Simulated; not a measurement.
# NaFeSe2Hg8, r2SCAN: a self-consistent calculation at fixed positions

Program: an electronic-structure code (development build), plane waves with its own PAW datasets. The cell is a slab in vacuum. It was generated, and needn't be a real material.

## Input

Lengths are in Å, energies in eV and positions fractional. Keys for the starting density, mixing and convergence are left out.

```yaml
crystal:
  lattice:
    - [9.304227, 0.0, 0.0]
    - [0.224997, 6.399316, 0.0]
    - [0.0, 0.0, 21.44885132]
  atoms:
    - { symbol: Na, position: [0.498198, 0.058068, 0.39629162] }
    - { symbol: Fe, position: [0.997845, 0.042576, 0.39772013] }
    - { symbol: Se, position: [0.777141, 0.54737, 0.49760084] }
    - { symbol: Se, position: [0.244607, 0.930419, 0.56977324] }
    - { symbol: Hg, position: [0.958166, 0.37185, 0.46108167] }
    - { symbol: Hg, position: [0.053017, 0.101681, 0.60370838] }
    - { symbol: Hg, position: [0.57522, 0.454725, 0.47201973] }
    - { symbol: Hg, position: [0.433788, 0.068492, 0.58940397] }
    - { symbol: Hg, position: [0.799425, 0.87073, 0.46575282] }
    - { symbol: Hg, position: [0.222044, 0.901658, 0.47002867] }
    - { symbol: Hg, position: [0.227784, 0.613061, 0.5996371] }
    - { symbol: Hg, position: [0.809758, 0.575279, 0.59140402] }
kpoints:
  mp_grid: { grid: [2, 3, 1], shift: [0.0, 0.5, 0.0] }
magnetization:
  spin_polarized: false
scf:
  occupations: { method: fermi_dirac, width: 0.0105 }
  lower_state_search: "off"
hamiltonian:
  pseudopotentials: { kind: paw }
  xc: r2scan
efield:
  axis: 3
  dipole_correction: true
  amplitude: -0.084
basis:
  ecutwfc: 500
```

## Result

- Free energy: -127528.4804 eV per cell, -10627.3734 eV per atom (its zero depends on the PAW datasets)
- Energy extrapolated to zero smearing: -127528.4764 eV per cell
- Valence electrons: 217
- k-points at the start of the run: 4
- Spin: not polarised

Electrons near each atom are the smooth valence density's integral over a sphere (radii in Å: Na 1.40, Fe 1.40, Se 1.40, Hg 1.40). The spheres may overlap, only waves up to 11 Å⁻¹ are summed, and the values aren't ionic charges.

| Atom | Electrons |
|---|---|
| Na 1 | 8.14 |
| Fe 2 | 15.20 |
| Se 3 | 17.27 |
| Se 4 | 17.04 |
| Hg 5 | 18.92 |
| Hg 6 | 18.77 |
| Hg 7 | 18.97 |
| Hg 8 | 18.98 |
| Hg 9 | 18.84 |
| Hg 10 | 18.87 |
| Hg 11 | 18.83 |
| Hg 12 | 18.95 |

Long-wave Fourier components of the smooth valence density, as its integral over the cell times exp(-iG·r), in electrons:

| h k l | d, Å | Re | Im |
|---|---|---|---|
| 0 0 1 | 21.449 | -193 | 20.4 |
| 0 0 2 | 10.724 | 129 | -29.0 |
| 1 0 0 | 9.299 | 30.7 | -2.14 |
| 1 0 1 | 8.531 | -7.23 | -2.30 |
| 1 0 -1 | 8.531 | -44.6 | -1.71 |
| 0 0 3 | 7.150 | -52.2 | 19.9 |
| 1 0 2 | 7.026 | -17.5 | 14.7 |
| 1 0 -2 | 7.026 | 45.2 | 10.4 |
| 0 1 0 | 6.399 | 19.3 | 10.4 |
| 0 1 1 | 6.132 | -20.1 | -16.6 |
| 0 1 -1 | 6.132 | -6.95 | -5.09 |
| 1 0 3 | 5.668 | 34.4 | -30.7 |
| 1 0 -3 | 5.668 | -34.8 | -18.7 |
| 0 1 2 | 5.495 | 9.30 | 19.7 |

This state isn't known to be the ground state.
